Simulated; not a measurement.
# F6NaMnCs2, a composed functional: a self-consistent calculation at fixed positions

Program: an electronic-structure code (development build), plane waves with its own PAW datasets. The cell is a slab in vacuum. It was generated, and needn't be a real material.

## Input

Lengths are in Å, energies in eV and positions fractional. Keys for the starting density, mixing and convergence are left out.

```yaml
crystal:
  lattice:
    - [6.38407, 0.0, 0.0]
    - [3.187737, -5.530734, 0.0]
    - [0.0, 0.0, 15.429809]
  atoms:
    - { symbol: F, position: [0.004226, 0.362477, 0.201904] }
    - { symbol: F, position: [0.255171, 0.259828, 0.054752] }
    - { symbol: F, position: [0.284423, 0.839876, 0.053023] }
    - { symbol: F, position: [0.995676, 0.984694, 0.19946] }
    - { symbol: F, position: [0.424435, 0.979266, 0.19763] }
    - { symbol: F, position: [0.838845, 0.299755, 0.038511] }
    - { symbol: Na, position: [0.79494, 0.80559, 0.298503] }
    - { symbol: Mn, position: [0.124168, 0.122542, 0.127621] }
    - { symbol: Cs, position: [0.498526, 0.463502, 0.213556] }
    - { symbol: Cs, position: [0.791066, 0.763586, 0.049451] }
kpoints:
  mp_grid: { grid: [3, 3, 1], shift: [0.0, 0.0, 0.0] }
magnetization:
  spin_polarized: true
scf:
  occupations: { method: gaussian, width: 0.2818 }
hamiltonian:
  pseudopotentials: { kind: paw }
  xc: { exchange: r2scan, correlation: pbe }
basis:
  ecutwfc: 500
```

## Result

- Free energy: -21630.5842 eV per cell, -2163.0584 eV per atom (its zero depends on the PAW datasets)
- Energy extrapolated to zero smearing: -21630.5509 eV per cell
- Valence electrons: 84
- k-points at the start of the run: 5
- Spin: collinear
- Total spin moment of the cell: about 4.0 μB

Electrons near each atom are the smooth valence density's integral over a sphere (radii in Å: F 0.96, Na 1.40, Mn 1.40, Cs 1.40). The spheres may overlap, only waves up to 11 Å⁻¹ are summed, and the values aren't ionic charges. The spin moments are the program's own, from other spheres that don't overlap.

| Atom | Electrons | Spin moment, μB |
|---|---|---|
| F 1 | 6.82 | 0.03 |
| F 2 | 6.74 | 0.01 |
| F 3 | 6.72 | 0.00 |
| F 4 | 6.78 | 0.02 |
| F 5 | 6.75 | 0.04 |
| F 6 | 6.71 | 0.05 |
| Na 7 | 8.07 | 0.01 |
| Mn 8 | 15.52 | 3.04 |
| Cs 9 | 6.68 | 0.00 |
| Cs 10 | 6.70 | 0.00 |

Long-wave Fourier components of the smooth valence density, as its integral over the cell times exp(-iG·r), in electrons:

| h k l | d, Å | Re | Im |
|---|---|---|---|
| 0 0 1 | 15.430 | 44.5 | -55.9 |
| 0 0 2 | 7.715 | -7.53 | -40.8 |
| 1 0 0 | 5.531 | 16.0 | -6.27 |
| 0 1 0 | 5.531 | 16.5 | -7.96 |
| 1 1 0 | 5.527 | -6.70 | -22.0 |
| 1 0 1 | 5.207 | 6.20 | -21.2 |
| 1 0 -1 | 5.207 | 13.2 | -0.26 |
| 0 1 1 | 5.206 | 4.35 | -23.6 |
| 0 1 -1 | 5.206 | 12.8 | 1.50 |
| 1 1 1 | 5.204 | -13.4 | -14.4 |
| 1 1 -1 | 5.204 | 12.3 | -23.8 |
| 0 0 3 | 5.143 | -7.59 | -7.84 |
| 1 0 2 | 4.495 | -17.0 | -14.5 |
| 1 0 -2 | 4.495 | 16.5 | 6.30 |

This state isn't known to be the ground state.
